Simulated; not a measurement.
# PdPtF6, PBE: a self-consistent calculation at fixed positions

Program: an electronic-structure code (development build), plane waves with its own PAW datasets. The cell is a slab in vacuum. It was generated, and needn't be a real material.

## Input

Lengths are in Å, energies in eV and positions fractional. Keys for the starting density, mixing and convergence are left out.

```yaml
crystal:
  lattice:
    - [5.693837, 0.0, 0.0]
    - [-2.462705, -4.577946, 0.0]
    - [0.0, 0.0, 21.80643521]
  atoms:
    - { symbol: Pd, position: [0.18923, 0.857747, 0.52048126] }
    - { symbol: Pt, position: [0.540535, 0.519609, 0.43328907] }
    - { symbol: F, position: [0.868808, 0.017757, 0.55295603] }
    - { symbol: F, position: [0.792711, 0.439709, 0.46922972] }
    - { symbol: F, position: [0.760906, 0.946968, 0.4224474] }
    - { symbol: F, position: [0.390904, 0.58959, 0.52227663] }
    - { symbol: F, position: [0.428963, 0.116723, 0.57755261] }
    - { symbol: F, position: [0.250074, 0.028989, 0.44499665] }
kpoints:
  mp_grid: { grid: [4, 4, 1], shift: [0.5, 0.0, 0.0] }
magnetization:
  spin_polarized: false
scf:
  occupations: { method: fermi_dirac }
hamiltonian:
  pseudopotentials: { kind: paw }
  xc: pbe
basis:
  ecutwfc: 420
efield:
  axis: 3
  dipole_correction: true
```

## Result

- Free energy: -24333.1556 eV per cell, -3041.6445 eV per atom (its zero depends on the PAW datasets)
- Energy extrapolated to zero smearing: -24333.0075 eV per cell
- Valence electrons: 78
- k-points at the start of the run: 8
- Spin: not polarised

Electrons near each atom are the smooth valence density's integral over a sphere (radii in Å: Pd 1.40, Pt 1.40, F 0.96). The spheres may overlap, only waves up to 11 Å⁻¹ are summed, and the values aren't ionic charges.

| Atom | Electrons |
|---|---|
| Pd 1 | 17.29 |
| Pt 2 | 16.84 |
| F 3 | 6.46 |
| F 4 | 6.68 |
| F 5 | 6.60 |
| F 6 | 6.55 |
| F 7 | 6.59 |
| F 8 | 6.70 |

Long-wave Fourier components of the smooth valence density, as the integral over the cell of the density times exp(-iG·r), in electrons:

| h k l | d, Å | Re | Im |
|---|---|---|---|
| 0 0 1 | 21.806 | -73.1 | -5.30 |
| 0 0 2 | 10.903 | 59.5 | 9.05 |
| 0 0 3 | 7.269 | -40.4 | -10.2 |
| 0 0 4 | 5.452 | 19.8 | 8.45 |
| 1 0 0 | 5.014 | -12.7 | -5.82 |
| 1 0 1 | 4.887 | 16.7 | 10.2 |
| 1 0 -1 | 4.887 | 5.49 | 2.53 |
| 1 -1 0 | 4.652 | 10.2 | -14.4 |
| 0 1 0 | 4.578 | 7.30 | 9.84 |
| 1 0 2 | 4.556 | -16.6 | -14.8 |
| 1 0 -2 | 4.556 | 3.44 | -0.86 |
| 1 -1 1 | 4.550 | -8.05 | 7.03 |
| 1 -1 -1 | 4.550 | -9.40 | 20.8 |
| 0 1 1 | 4.480 | -5.45 | -3.47 |

This state isn't known to be the ground state.
